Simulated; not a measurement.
# MgPd, PBE: a self-consistent calculation at fixed positions

Program: an electronic-structure code (development build), plane waves with its own PAW datasets. The cell matches entry 1522945 of the Crystallography Open Database, at 1.010 times its volume per atom.

## Input

Lengths are in Å, energies in eV and positions fractional. Keys for the starting density, mixing and convergence are left out.

```yaml
crystal:
  lattice:
    - [3.130711, 0.0, 0.0]
    - [0.0, 3.130711, 0.0]
    - [0.0, 0.0, 3.130711]
  atoms:
    - { symbol: Mg, position: [0.0, 0.0, 0.0] }
    - { symbol: Pd, position: [0.5, 0.5, 0.5] }
kpoints:
  mp_grid: { grid: [6, 6, 6], shift: [0.0, 0.0, 0.0] }
magnetization:
  spin_polarized: false
scf:
  occupations: { method: fermi_dirac }
  lower_state_search: "off"
hamiltonian:
  pseudopotentials: { kind: paw }
  xc: pbe
basis:
  ecutwfc: 420
```

## Result

- Free energy: -8898.0471 eV per cell, -4449.0236 eV per atom (its zero depends on the PAW datasets)
- Energy extrapolated to zero smearing: -8898.0244 eV per cell
- Valence electrons: 28
- k-points at the start of the run: 20
- Spin: not polarised

Electrons near each atom are the smooth valence density's integral over a sphere (radii in Å: Mg 1.40, Pd 1.40). The spheres may overlap, only waves up to 11 Å⁻¹ are summed, and the values aren't ionic charges.

| Atom | Electrons |
|---|---|
| Mg 1 | 9.31 |
| Pd 2 | 17.35 |

Long-wave Fourier components of the smooth valence density, as its integral over the cell times exp(-iG·r), in electrons:

| h k l | d, Å | Re | Im |
|---|---|---|---|
| 0 0 1 | 3.131 | -4.80 | 0.00 |
| 0 1 0 | 3.131 | -4.80 | 0.00 |
| 1 0 0 | 3.131 | -4.80 | 0.00 |
| 0 1 1 | 2.214 | 14.6 | 0.00 |
| 0 1 -1 | 2.214 | 14.6 | 0.00 |
| 1 0 1 | 2.214 | 14.6 | 0.00 |
| 1 0 -1 | 2.214 | 14.6 | 0.00 |
| 1 1 0 | 2.214 | 14.6 | 0.00 |
| 1 -1 0 | 2.214 | 14.6 | 0.00 |
| 1 1 1 | 1.808 | -0.88 | 0.00 |
| 1 1 -1 | 1.808 | -0.88 | 0.00 |
| 1 -1 1 | 1.808 | -0.88 | 0.00 |
| 1 -1 -1 | 1.808 | -0.88 | 0.00 |
| 0 0 2 | 1.565 | 9.45 | 0.00 |

This state isn't known to be the ground state.
